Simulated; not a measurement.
# Cs2Ni2Cl6, BLYP: a self-consistent calculation at fixed positions

Program: an electronic-structure code (development build), plane waves with its own PAW datasets. The cell matches entry 1562945 of the Crystallography Open Database, at 1.050 times its volume per atom.

## Input

Lengths are in Å, energies in eV and positions fractional. Keys for the starting density, mixing and convergence are left out.

```yaml
crystal:
  lattice:
    - [7.23493636, 0.0, 0.0]
    - [-3.61746818, 6.26563682, 0.0]
    - [0.0, 0.0, 6.00514455]
  atoms:
    - { symbol: Cs, position: [0.3333, 0.6667, 0.75] }
    - { symbol: Cs, position: [0.6666, 0.3333, 0.25] }
    - { symbol: Ni, position: [0.0, 0.0, 0.0] }
    - { symbol: Ni, position: [0.0, 0.0, 0.5] }
    - { symbol: Cl, position: [0.15432, 0.30864, 0.25] }
    - { symbol: Cl, position: [0.84568, 0.15432, 0.75] }
    - { symbol: Cl, position: [0.69136, 0.84568, 0.25] }
    - { symbol: Cl, position: [0.84568, 0.69136, 0.75] }
    - { symbol: Cl, position: [0.15432, 0.84568, 0.25] }
    - { symbol: Cl, position: [0.30864, 0.15432, 0.75] }
kpoints:
  mp_grid: { grid: [3, 3, 3], shift: [0.0, 0.0, 0.0] }
magnetization:
  spin_polarized: false
scf:
  occupations: { method: fermi_dirac }
  lower_state_search: "off"
hamiltonian:
  pseudopotentials: { kind: paw }
  xc: blyp
basis:
  ecutwfc: 420
```

## Result

- Free energy: -29594.2329 eV per cell, -2959.4233 eV per atom (its zero depends on the PAW datasets)
- Energy extrapolated to zero smearing: -29594.0166 eV per cell
- Valence electrons: 96
- k-points at the start of the run: 8
- Spin: not polarised

Electrons near each atom are the smooth valence density's integral over a sphere (radii in Å: Cs 1.40, Ni 1.38, Cl 1.28). The spheres may overlap, only waves up to 11 Å⁻¹ are summed, and the values aren't ionic charges.

| Atom | Electrons |
|---|---|
| Cs 1 | 6.68 |
| Cs 2 | 6.68 |
| Ni 3 | 17.29 |
| Ni 4 | 17.29 |
| Cl 5 | 6.21 |
| Cl 6 | 6.21 |
| Cl 7 | 6.21 |
| Cl 8 | 6.21 |
| Cl 9 | 6.21 |
| Cl 10 | 6.21 |

Long-wave Fourier components of the smooth valence density, as its integral over the cell times exp(-iG·r), in electrons:

| h k l | d, Å | Re | Im |
|---|---|---|---|
| 1 0 0 | 6.266 | 35.8 | 0.00 |
| 1 -1 0 | 6.266 | 35.8 | 0.00 |
| 0 1 0 | 6.266 | 35.8 | 0.00 |
| 1 0 1 | 4.335 | 1.55 | 0.00 |
| 1 0 -1 | 4.335 | -1.55 | 0.00 |
| 1 -1 1 | 4.335 | -1.55 | 0.00 |
| 1 -1 -1 | 4.335 | 1.55 | 0.00 |
| 0 1 1 | 4.335 | -1.56 | 0.00 |
| 0 1 -1 | 4.335 | 1.56 | 0.00 |
| 2 -1 0 | 3.618 | 28.9 | 0.01 |
| 1 1 0 | 3.618 | 28.9 | 0.00 |
| 1 -2 0 | 3.618 | 28.9 | 0.00 |
| 2 0 0 | 3.133 | 13.4 | 0.00 |
| 2 -2 0 | 3.133 | 13.4 | 0.00 |

This state isn't known to be the ground state.
